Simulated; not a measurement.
# ThSi2Mn2, PBEsol with spin-orbit coupling: a self-consistent calculation at fixed positions

Program: an electronic-structure code (development build), plane waves with its own PAW datasets. The cell is strained, with displaced atoms. It was generated, and needn't be a real material.

## Input

Lengths are in Å, energies in eV and positions fractional. Keys for the starting density, mixing and convergence are left out.

```yaml
crystal:
  lattice:
    - [0.001159, 4.090987, -0.0051]
    - [4.083048, 0.001159, -3.0e-06]
    - [2.042107, 2.052727, -5.332903]
  atoms:
    - { symbol: Th, position: [0.027126, 0.014753, 0.980156] }
    - { symbol: Si, position: [0.380061, 0.395091, 0.22266] }
    - { symbol: Si, position: [0.615594, 0.600795, 0.776634] }
    - { symbol: Mn, position: [0.739544, 0.248031, 0.504984] }
    - { symbol: Mn, position: [0.272221, 0.776047, 0.495431] }
kpoints:
  mp_grid: { grid: [5, 5, 4], shift: [0.5, 0.0, 0.5] }
magnetization:
  noncollinear: true
  spin_orbit: true
scf:
  occupations: { method: gaussian, width: 0.1395 }
hamiltonian:
  pseudopotentials: { kind: paw_fr }
  xc: pbesol
basis:
  ecutwfc: 420
```

## Result

- Free energy: -22110.1936 eV per cell, -4422.0387 eV per atom (its zero depends on the PAW datasets)
- Energy extrapolated to zero smearing: -22110.1457 eV per cell
- Valence electrons: 50
- k-points at the start of the run: 50
- Spin: spinor wavefunctions, with every site's spin moment under 0.01 μB

Electrons near each atom are the smooth valence density's integral over a sphere (radii in Å: Th 1.40, Si 1.40, Mn 1.40). The spheres may overlap, only waves up to 11 Å⁻¹ are summed, and the values aren't ionic charges.

| Atom | Electrons |
|---|---|
| Th 1 | 8.52 |
| Si 2 | 3.59 |
| Si 3 | 3.65 |
| Mn 4 | 14.51 |
| Mn 5 | 14.51 |

Long-wave Fourier components of the smooth valence density, as its integral over the cell times exp(-iG·r), in electrons:

| h k l | d, Å | Re | Im |
|---|---|---|---|
| 0 0 1 | 5.330 | -17.5 | 1.06 |
| 1 0 1 | 3.823 | 4.55 | -0.39 |
| 1 0 0 | 3.816 | 0.49 | -0.94 |
| 0 1 1 | 3.813 | 1.68 | 0.25 |
| 0 1 0 | 3.813 | 4.86 | -0.73 |
| 1 1 1 | 2.891 | -14.6 | 1.88 |
| 1 -1 0 | 2.889 | -14.9 | -1.07 |
| 1 0 2 | 2.686 | 2.79 | 0.28 |
| 0 1 2 | 2.680 | 4.23 | 0.43 |
| 0 1 -1 | 2.680 | 1.23 | -0.45 |
| 1 0 -1 | 2.679 | 6.15 | -0.93 |
| 0 0 2 | 2.665 | 20.4 | 0.66 |
| 1 1 2 | 2.543 | 20.9 | -2.15 |
| 1 -1 1 | 2.542 | 21.2 | 0.81 |

A later search on this cell and these settings reached a state 180 meV per atom lower, so the state above isn't the ground state.
